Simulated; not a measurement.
# HoNi5, PBE: a self-consistent calculation at fixed positions

Program: an electronic-structure code (development build), plane waves with its own PAW datasets. The cell matches entry 1538720 of the Crystallography Open Database, at 1.020 times its volume per atom.

## Input

Lengths are in Å, energies in eV and positions fractional. Keys for the starting density, mixing and convergence are left out.

```yaml
crystal:
  lattice:
    - [4.91257728, 0.0, 0.0]
    - [-2.45628864, 4.25441272, 0.0]
    - [0.0, 0.0, 3.98643566]
  atoms:
    - { symbol: Ho, position: [0.0, 0.0, 0.0], spin: 4.0 }
    - { symbol: Ni, position: [0.3333, 0.6667, 0.0], spin: 2.0 }
    - { symbol: Ni, position: [0.6666, 0.3333, 0.0], spin: 2.0 }
    - { symbol: Ni, position: [0.5, 0.0, 0.5], spin: 2.0 }
    - { symbol: Ni, position: [0.5, 0.5, 0.5], spin: 2.0 }
    - { symbol: Ni, position: [0.0, 0.5, 0.5], spin: 2.0 }
kpoints:
  mp_grid: { grid: [4, 4, 5], shift: [0.0, 0.0, 0.0] }
magnetization:
  spin_polarized: true
scf:
  occupations: { method: gaussian, width: 0.0276 }
hamiltonian:
  pseudopotentials: { kind: paw }
  xc: pbe
basis:
  ecutwfc: 420
```

## Result

- Free energy: -40519.5660 eV per cell, -6753.2610 eV per atom (its zero depends on the PAW datasets)
- Energy extrapolated to zero smearing: -40519.5649 eV per cell
- Valence electrons: 111
- k-points at the start of the run: 42 (the crystal's symmetry wasn't imposed)
- Spin: collinear
- Total spin moment of the cell: about 5.7 μB

Electrons near each atom are the smooth valence density's integral over a sphere (radii in Å: Ho 1.40, Ni 1.38). The spheres may overlap, only waves up to 11 Å⁻¹ are summed, and the values aren't ionic charges. The spin moments are the program's own, from other spheres that don't overlap.

| Atom | Electrons | Spin moment, μB |
|---|---|---|
| Ho 1 | 18.88 | 3.72 |
| Ni 2 | 17.89 | 0.39 |
| Ni 3 | 17.89 | 0.39 |
| Ni 4 | 17.88 | 0.47 |
| Ni 5 | 17.88 | 0.47 |
| Ni 6 | 17.87 | 0.47 |

Long-wave Fourier components of the smooth valence density, as its integral over the cell times exp(-iG·r), in electrons:

| h k l | d, Å | Re | Im |
|---|---|---|---|
| 1 0 0 | 4.254 | -14.7 | 0.00 |
| 1 -1 0 | 4.254 | -14.7 | 0.00 |
| 0 1 0 | 4.254 | -14.7 | 0.00 |
| 0 0 1 | 3.986 | 0.72 | 0.00 |
| 1 0 1 | 2.909 | 13.2 | 0.00 |
| 1 0 -1 | 2.909 | 13.2 | 0.00 |
| 1 -1 1 | 2.909 | 13.2 | 0.00 |
| 1 -1 -1 | 2.909 | 13.2 | 0.00 |
| 0 1 1 | 2.909 | 13.2 | 0.00 |
| 0 1 -1 | 2.909 | 13.2 | 0.00 |
| 2 -1 0 | 2.456 | 23.6 | 0.02 |
| 1 1 0 | 2.456 | 23.6 | 0.01 |
| 1 -2 0 | 2.456 | 23.6 | 0.01 |
| 2 0 0 | 2.127 | 31.9 | -0.01 |

This state isn't known to be the ground state. An open f shell has many self-consistent states, and a run often ends in a higher one.
